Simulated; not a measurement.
# KTe6RhRb2, a composed functional: a self-consistent calculation at fixed positions

Program: an electronic-structure code (development build), plane waves with its own PAW datasets. The cell is a known structure type with other elements put in, then strained and with its atoms displaced. It was generated, and needn't be a real material.

## Input

Lengths are in Å, energies in eV and positions fractional. Keys for the starting density, mixing and convergence are left out.

```yaml
crystal:
  lattice:
    - [0.007559, 5.266306, 5.272668]
    - [5.261908, -0.012285, 5.292511]
    - [5.230751, 5.254992, 0.018873]
  atoms:
    - { symbol: K, position: [0.511759, 0.498384, 0.487458] }
    - { symbol: Te, position: [0.772928, 0.2327, 0.229112] }
    - { symbol: Te, position: [0.218855, 0.787178, 0.223283] }
    - { symbol: Te, position: [0.223703, 0.768896, 0.772367] }
    - { symbol: Te, position: [0.776655, 0.225427, 0.771382] }
    - { symbol: Te, position: [0.21173, 0.237989, 0.776408] }
    - { symbol: Te, position: [0.784311, 0.765907, 0.215559] }
    - { symbol: Rh, position: [0.003032, 0.993617, 0.007421] }
    - { symbol: Rb, position: [0.253698, 0.245897, 0.24896] }
    - { symbol: Rb, position: [0.745323, 0.749142, 0.731774] }
kpoints:
  mp_grid: { grid: [3, 3, 3], shift: [0.5, 0.5, 0.0] }
magnetization:
  spin_polarized: false
scf:
  occupations: { method: methfessel_paxton, width: 0.0193 }
  lower_state_search: "off"
hamiltonian:
  pseudopotentials: { kind: paw }
  xc: { exchange: r2scan, correlation: pbe }
basis:
  ecutwfc: 500
```

## Result

- Free energy: -56478.5551 eV per cell, -5647.8555 eV per atom (its zero depends on the PAW datasets)
- Energy extrapolated to zero smearing: -56478.5551 eV per cell
- Valence electrons: 140
- k-points at the start of the run: 14
- Spin: not polarised

Electrons near each atom are the smooth valence density's integral over a sphere (radii in Å: K 1.40, Te 1.40, Rh 1.40, Rb 1.40). The spheres may overlap, only waves up to 11 Å⁻¹ are summed, and the values aren't ionic charges.

| Atom | Electrons |
|---|---|
| K 1 | 8.16 |
| Te 2 | 14.21 |
| Te 3 | 14.31 |
| Te 4 | 14.19 |
| Te 5 | 14.18 |
| Te 6 | 14.21 |
| Te 7 | 14.26 |
| Rh 8 | 17.50 |
| Rb 9 | 7.49 |
| Rb 10 | 7.49 |

Long-wave Fourier components of the smooth valence density, as its integral over the cell times exp(-iG·r), in electrons:

| h k l | d, Å | Re | Im |
|---|---|---|---|
| 0 1 0 | 6.099 | 18.4 | 0.27 |
| 1 1 1 | 6.080 | 18.2 | -0.35 |
| 1 0 0 | 6.068 | 22.5 | 0.47 |
| 0 0 1 | 6.051 | 19.8 | -1.18 |
| 1 1 0 | 5.273 | 35.6 | -0.94 |
| 1 0 1 | 5.267 | 35.9 | -1.37 |
| 0 1 1 | 5.242 | 35.1 | -0.48 |
| 1 2 1 | 3.732 | 7.59 | 0.06 |
| 0 1 -1 | 3.727 | 8.78 | 2.19 |
| 2 1 1 | 3.726 | 9.03 | -0.70 |
| 1 -1 0 | 3.724 | 8.75 | -2.28 |
| 1 1 2 | 3.707 | 7.85 | 2.13 |
| 1 0 -1 | 3.704 | 9.29 | -1.28 |
| 1 2 0 | 3.186 | 3.87 | 0.81 |

This state isn't known to be the ground state.
